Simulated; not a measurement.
# Cl8Zr2, r2SCAN: a self-consistent calculation at fixed positions

Program: an electronic-structure code (development build), plane waves with its own PAW datasets. The cell is disordered. It was generated, and needn't be a real material.

## Input

Lengths are in Å, energies in eV and positions fractional. Keys for the starting density, mixing and convergence are left out.

```yaml
crystal:
  lattice:
    - [6.054967, 0.237287, -1.590121]
    - [0.211463, 6.967903, -0.649103]
    - [1.745028, 0.322905, 6.71914]
  atoms:
    - { symbol: Cl, position: [0.771687, 0.694537, 0.641025] }
    - { symbol: Cl, position: [0.809431, 0.913551, 0.997452] }
    - { symbol: Cl, position: [0.217137, 0.68019, 0.971531] }
    - { symbol: Cl, position: [0.425619, 0.453728, 0.660343] }
    - { symbol: Zr, position: [0.311226, 0.127371, 0.117296] }
    - { symbol: Zr, position: [0.804002, 0.126589, 0.450064] }
    - { symbol: Cl, position: [0.983078, 0.538843, 0.285112] }
    - { symbol: Cl, position: [0.524633, 0.544256, 0.253972] }
    - { symbol: Cl, position: [0.996701, 0.378453, 0.814207] }
    - { symbol: Cl, position: [0.240515, 0.800264, 0.489809] }
kpoints:
  mp_grid: { grid: [3, 3, 3], shift: [0.5, 0.0, 0.5] }
magnetization:
  spin_polarized: false
scf:
  occupations: { method: fermi_dirac, width: 0.1279 }
  lower_state_search: "off"
hamiltonian:
  pseudopotentials: { kind: paw }
  xc: r2scan
basis:
  ecutwfc: 500
```

## Result

- Free energy: -17055.7440 eV per cell, -1705.5744 eV per atom (its zero depends on the PAW datasets)
- Energy extrapolated to zero smearing: -17055.3890 eV per cell
- Valence electrons: 80
- k-points at the start of the run: 14
- Spin: not polarised

Electrons near each atom are the smooth valence density's integral over a sphere (radii in Å: Cl 1.28, Zr 1.40). The spheres may overlap, only waves up to 11 Å⁻¹ are summed, and the values aren't ionic charges.

| Atom | Electrons |
|---|---|
| Cl 1 | 6.01 |
| Cl 2 | 6.02 |
| Cl 3 | 6.01 |
| Cl 4 | 6.00 |
| Zr 5 | 9.37 |
| Zr 6 | 9.36 |
| Cl 7 | 5.99 |
| Cl 8 | 6.00 |
| Cl 9 | 6.05 |
| Cl 10 | 6.01 |

Long-wave Fourier components of the smooth valence density, as the integral over the cell of the density times exp(-iG·r), in electrons:

| h k l | d, Å | Re | Im |
|---|---|---|---|
| 0 1 0 | 6.968 | -6.17 | 3.56 |
| 0 0 1 | 6.945 | -2.27 | -5.36 |
| 1 0 0 | 6.239 | 4.89 | -1.14 |
| 0 1 -1 | 5.010 | 6.10 | 4.97 |
| 1 1 0 | 4.872 | 2.91 | 4.70 |
| 0 1 1 | 4.833 | 0.10 | -5.75 |
| 1 0 1 | 4.647 | -2.00 | -6.75 |
| 1 0 -1 | 4.636 | 3.91 | -12.7 |
| 1 -1 0 | 4.452 | 0.14 | 3.13 |
| 1 1 -1 | 4.033 | -10.6 | 1.64 |
| 1 1 1 | 3.946 | -13.8 | 0.47 |
| 1 -1 1 | 3.791 | -2.51 | -0.70 |
| 1 -1 -1 | 3.707 | 8.53 | -4.85 |
| 0 2 0 | 3.484 | 3.19 | -10.5 |

This state isn't known to be the ground state.
